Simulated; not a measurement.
# O8K4As4, PBE: a self-consistent calculation at fixed positions

Program: an electronic-structure code (development build), plane waves with its own PAW datasets. The cell matches entry 7222740 of the Crystallography Open Database, at 1.003 times its volume per atom.

## Input

Lengths are in Å, energies in eV and positions fractional. Keys for the starting density, mixing and convergence are left out.

```yaml
crystal:
  lattice:
    - [7.15886427, 0.0, 0.0]
    - [0.0, 7.48831238, 0.0]
    - [0.0, 0.0, 5.39770338]
  atoms:
    - { symbol: O, position: [0.2826, 0.0573, 0.25] }
    - { symbol: O, position: [0.7174, 0.9427, 0.75] }
    - { symbol: O, position: [0.2826, 0.4427, 0.75] }
    - { symbol: O, position: [0.7174, 0.5573, 0.25] }
    - { symbol: K, position: [0.3654, 0.4028, 0.25] }
    - { symbol: K, position: [0.6346, 0.5972, 0.75] }
    - { symbol: K, position: [0.3654, 0.0972, 0.75] }
    - { symbol: K, position: [0.6346, 0.9028, 0.25] }
    - { symbol: O, position: [0.2623, 0.75, 0.0] }
    - { symbol: O, position: [0.7377, 0.25, 0.5] }
    - { symbol: O, position: [0.7377, 0.25, 0.0] }
    - { symbol: O, position: [0.2623, 0.75, 0.5] }
    - { symbol: As, position: [0.14339, 0.87423, 0.25] }
    - { symbol: As, position: [0.85661, 0.12577, 0.75] }
    - { symbol: As, position: [0.14339, 0.62577, 0.75] }
    - { symbol: As, position: [0.85661, 0.37423, 0.25] }
kpoints:
  mp_grid: { grid: [3, 3, 4], shift: [0.5, 0.0, 0.5] }
magnetization:
  spin_polarized: false
scf:
  occupations: { method: gaussian, width: 0.0367 }
hamiltonian:
  pseudopotentials: { kind: paw }
  xc: pbe
basis:
  ecutwfc: 420
```

## Result

- Free energy: -30119.9038 eV per cell, -1882.4940 eV per atom (its zero depends on the PAW datasets)
- Energy extrapolated to zero smearing: -30119.9038 eV per cell
- Valence electrons: 144
- k-points at the start of the run: 8
- Spin: not polarised

Electrons near each atom are the smooth valence density's integral over a sphere (radii in Å: O 0.95, K 1.40, As 1.40). The spheres may overlap, only waves up to 11 Å⁻¹ are summed, and the values aren't ionic charges.

| Atom | Electrons |
|---|---|
| O 1 | 5.75 |
| O 2 | 5.75 |
| O 3 | 5.75 |
| O 4 | 5.75 |
| K 5 | 7.86 |
| K 6 | 7.86 |
| K 7 | 7.86 |
| K 8 | 7.86 |
| O 9 | 5.75 |
| O 10 | 5.75 |
| O 11 | 5.75 |
| O 12 | 5.75 |
| As 13 | 15.22 |
| As 14 | 15.22 |
| As 15 | 15.22 |
| As 16 | 15.22 |

Long-wave Fourier components of the smooth valence density, as its integral over the cell times exp(-iG·r), in electrons:

| h k l | d, Å | Re | Im |
|---|---|---|---|
| 1 0 0 | 7.159 | 6.55 | 0.00 |
| 1 1 0 | 5.175 | 30.0 | 0.00 |
| 1 -1 0 | 5.175 | -30.0 | 0.00 |
| 0 2 0 | 3.744 | 3.02 | 0.00 |
| 1 1 1 | 3.735 | -28.5 | 0.00 |
| 1 1 -1 | 3.735 | 28.5 | 0.00 |
| 1 -1 1 | 3.735 | -28.5 | 0.00 |
| 1 -1 -1 | 3.735 | 28.5 | 0.00 |
| 2 0 0 | 3.579 | -50.1 | 0.00 |
| 1 2 0 | 3.318 | -6.94 | 0.00 |
| 1 -2 0 | 3.318 | -6.94 | 0.00 |
| 2 1 0 | 3.229 | 40.4 | 0.00 |
| 2 -1 0 | 3.229 | -40.4 | 0.00 |
| 0 2 1 | 3.076 | 47.5 | 0.00 |

This state isn't known to be the ground state.
